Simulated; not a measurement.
# Fe3, r2SCAN: a self-consistent calculation at fixed positions

Program: an electronic-structure code (development build), plane waves with its own PAW datasets. The cell is a crystal's, with a point defect. It was generated, and needn't be a real material.

## Input

Lengths are in Å, energies in eV and positions fractional. Keys for the starting density, mixing and convergence are left out.

```yaml
crystal:
  lattice:
    - [3.845387, 0.76874, 1.66516]
    - [-1.280525, 0.754017, 1.66879]
    - [-1.293275, -3.675948, 1.616835]
  atoms:
    - { symbol: Fe, position: [0.985747, 0.997856, 0.97919] }
    - { symbol: Fe, position: [0.779802, 0.771683, 0.498911] }
    - { symbol: Fe, position: [0.249991, 0.190404, 0.509117] }
kpoints:
  mp_grid: { grid: [5, 8, 5], shift: [0.0, 0.0, 0.5] }
magnetization:
  spin_polarized: false
scf:
  occupations: { method: gaussian, width: 0.0493 }
  lower_state_search: "off"
hamiltonian:
  pseudopotentials: { kind: paw }
  xc: r2scan
basis:
  ecutwfc: 500
```

## Result

- Free energy: -13452.1132 eV per cell, -4484.0377 eV per atom (its zero depends on the PAW datasets)
- Energy extrapolated to zero smearing: -13452.1085 eV per cell
- Valence electrons: 48
- k-points at the start of the run: 101
- Spin: not polarised

Electrons near each atom are the smooth valence density's integral over a sphere (radii in Å: Fe 1.40). The spheres may overlap, only waves up to 11 Å⁻¹ are summed, and the values aren't ionic charges.

| Atom | Electrons |
|---|---|
| Fe 1 | 16.35 |
| Fe 2 | 16.75 |
| Fe 3 | 16.49 |

Long-wave Fourier components of the smooth valence density, as its integral over the cell times exp(-iG·r), in electrons:

| h k l | d, Å | Re | Im |
|---|---|---|---|
| 1 0 0 | 4.053 | 15.6 | 0.94 |
| 0 0 1 | 4.012 | -13.2 | 2.38 |
| 1 0 -1 | 3.323 | 9.04 | -0.31 |
| 1 0 1 | 2.536 | 8.58 | 2.40 |
| 0 1 0 | 2.186 | 13.7 | 0.66 |
| 2 0 -1 | 2.038 | 24.9 | -2.25 |
| 0 1 1 | 2.032 | 4.53 | 0.87 |
| 1 -1 0 | 2.032 | 24.8 | -2.89 |
| 1 -1 -1 | 2.030 | -8.00 | 2.64 |
| 2 0 0 | 2.027 | -7.96 | 4.63 |
| 1 0 -2 | 2.022 | 10.9 | -1.58 |
| 0 0 2 | 2.006 | 24.9 | 1.33 |
| 1 1 0 | 1.832 | -6.64 | 0.42 |
| 0 1 -1 | 1.824 | 3.30 | -1.51 |

This state isn't known to be the ground state.
